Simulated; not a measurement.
# Au3K2, PBE: a self-consistent calculation at fixed positions

Program: an electronic-structure code (development build), plane waves with its own PAW datasets. The cell matches entry 7209415 of the Crystallography Open Database, at 0.997 times its volume per atom.

## Input

Lengths are in Å, energies in eV and positions fractional. Keys for the starting density, mixing and convergence are left out.

```yaml
crystal:
  lattice:
    - [0.0, 5.540223, 0.0]
    - [4.870449, 0.0, 0.0]
    - [2.435224, 2.770111, -4.99733]
  atoms:
    - { symbol: Au, position: [0.0, 0.0, 0.0] }
    - { symbol: Au, position: [0.2536, 0.5, 0.0] }
    - { symbol: Au, position: [0.7464, 0.5, 0.0] }
    - { symbol: K, position: [0.697, 0.197, 0.606] }
    - { symbol: K, position: [0.303, 0.803, 0.394] }
kpoints:
  mp_grid: { grid: [4, 4, 4], shift: [0.0, 0.0, 0.5] }
magnetization:
  spin_polarized: false
scf:
  occupations: { method: fermi_dirac }
  lower_state_search: "off"
hamiltonian:
  pseudopotentials: { kind: paw }
  xc: pbe
basis:
  ecutwfc: 420
```

## Result

- Free energy: -42525.2398 eV per cell, -8505.0480 eV per atom (its zero depends on the PAW datasets)
- Energy extrapolated to zero smearing: -42525.2196 eV per cell
- Valence electrons: 75
- k-points at the start of the run: 17
- Spin: not polarised

Electrons near each atom are the smooth valence density's integral over a sphere (radii in Å: Au 1.40, K 1.40). The spheres may overlap, only waves up to 11 Å⁻¹ are summed, and the values aren't ionic charges.

| Atom | Electrons |
|---|---|
| Au 1 | 17.82 |
| Au 2 | 17.84 |
| Au 3 | 17.84 |
| K 4 | 7.86 |
| K 5 | 7.86 |

Long-wave Fourier components of the smooth valence density, as its integral over the cell times exp(-iG·r), in electrons:

| h k l | d, Å | Re | Im |
|---|---|---|---|
| 0 0 1 | 4.997 | 36.7 | 0.00 |
| 1 0 1 | 4.846 | 10.4 | 0.00 |
| 1 0 0 | 4.846 | 10.4 | 0.00 |
| 0 1 1 | 4.378 | -10.7 | 0.00 |
| 0 1 0 | 4.378 | -10.7 | 0.00 |
| 1 -1 0 | 3.658 | 2.48 | 0.00 |
| 1 1 1 | 3.658 | 2.48 | 0.00 |
| 1 1 0 | 2.952 | 19.9 | 0.00 |
| 1 1 2 | 2.952 | 19.9 | 0.00 |
| 1 -1 1 | 2.952 | 19.9 | 0.00 |
| 1 -1 -1 | 2.952 | 19.9 | 0.00 |
| 1 0 2 | 2.855 | 18.7 | 0.00 |
| 1 0 -1 | 2.855 | 18.7 | 0.00 |
| 2 0 1 | 2.770 | -1.42 | 0.00 |

This state isn't known to be the ground state.
